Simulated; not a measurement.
# CuS6TeBa2, a composed functional +U: a self-consistent calculation at fixed positions

Program: an electronic-structure code (development build), plane waves with its own PAW datasets. The cell is a known structure type with other elements put in, at an estimated volume. It was generated, and needn't be a real material.

## Input

Lengths are in Å, energies in eV and positions fractional. Keys for the starting density, mixing and convergence are left out.

```yaml
crystal:
  lattice:
    - [0.0, 6.396112, 0.0]
    - [6.396112, 0.0, 0.0]
    - [3.198056, 3.198056, -4.944193]
  atoms:
    - { symbol: Cu, position: [0.0, 0.0, 0.0] }
    - { symbol: S, position: [0.244, 0.263, 0.0] }
    - { symbol: S, position: [0.263, 0.756, 0.0] }
    - { symbol: S, position: [0.756, 0.737, 0.0] }
    - { symbol: S, position: [0.737, 0.244, 0.0] }
    - { symbol: Te, position: [0.5, 0.5, 0.0] }
    - { symbol: S, position: [0.281, 0.281, 0.438] }
    - { symbol: S, position: [0.719, 0.719, 0.562] }
    - { symbol: Ba, position: [0.75, 0.25, 0.5] }
    - { symbol: Ba, position: [0.25, 0.75, 0.5] }
kpoints:
  mp_grid: { grid: [4, 4, 4], shift: [0.0, 0.0, 0.5] }
magnetization:
  spin_polarized: false
scf:
  occupations: { method: fermi_dirac }
  lower_state_search: "off"
hamiltonian:
  pseudopotentials: { kind: paw }
  xc: { exchange: rpbe, correlation: pbe }
  hubbard:
    projectors: all-electron-ortho-atomic
    sites: [{ species: Cu, l: d, u_eff: 1.43 }]
total_charge: 1
basis:
  ecutwfc: 420
```

## Result

- Free energy: -30982.5454 eV per cell, -3098.2545 eV per atom (its zero depends on the PAW datasets)
- Energy extrapolated to zero smearing: -30982.4381 eV per cell
- Valence electrons: 90
- k-points at the start of the run: 12
- Spin: not polarised

Electrons near each atom are the smooth valence density's integral over a sphere (radii in Å: Cu 1.40, S 1.32, Te 1.40, Ba 1.40). The spheres may overlap, only waves up to 11 Å⁻¹ are summed, and the values aren't ionic charges.

| Atom | Electrons |
|---|---|
| Cu 1 | 18.66 |
| S 2 | 5.53 |
| S 3 | 5.53 |
| S 4 | 5.53 |
| S 5 | 5.53 |
| Te 6 | 15.21 |
| S 7 | 5.56 |
| S 8 | 5.56 |
| Ba 9 | 7.34 |
| Ba 10 | 7.34 |

Eigenvalues of the Hubbard occupation matrices (for one spin):

- Cu 1 3d: 0.90 0.97 0.99 0.99 0.99

Long-wave Fourier components of the smooth valence density, as its integral over the cell times exp(-iG·r), in electrons:

| h k l | d, Å | Re | Im |
|---|---|---|---|
| 0 1 0 | 5.370 | 1.97 | 0.00 |
| 0 1 1 | 5.370 | 1.97 | 0.00 |
| 1 0 0 | 5.370 | 1.97 | 0.00 |
| 1 0 1 | 5.370 | 1.97 | 0.00 |
| 0 0 1 | 4.944 | 26.3 | 0.00 |
| 1 1 1 | 4.523 | 25.2 | 0.00 |
| 1 -1 0 | 4.523 | 25.2 | 0.00 |
| 1 1 0 | 3.337 | 27.5 | 0.00 |
| 1 1 2 | 3.337 | 27.5 | 0.00 |
| 1 -1 1 | 3.337 | 27.5 | 0.00 |
| 1 -1 -1 | 3.337 | 27.5 | 0.00 |
| 0 2 1 | 3.198 | 26.4 | 0.00 |
| 2 0 1 | 3.198 | 26.4 | 0.00 |
| 0 1 2 | 2.930 | 7.97 | 0.00 |

This state isn't known to be the ground state.
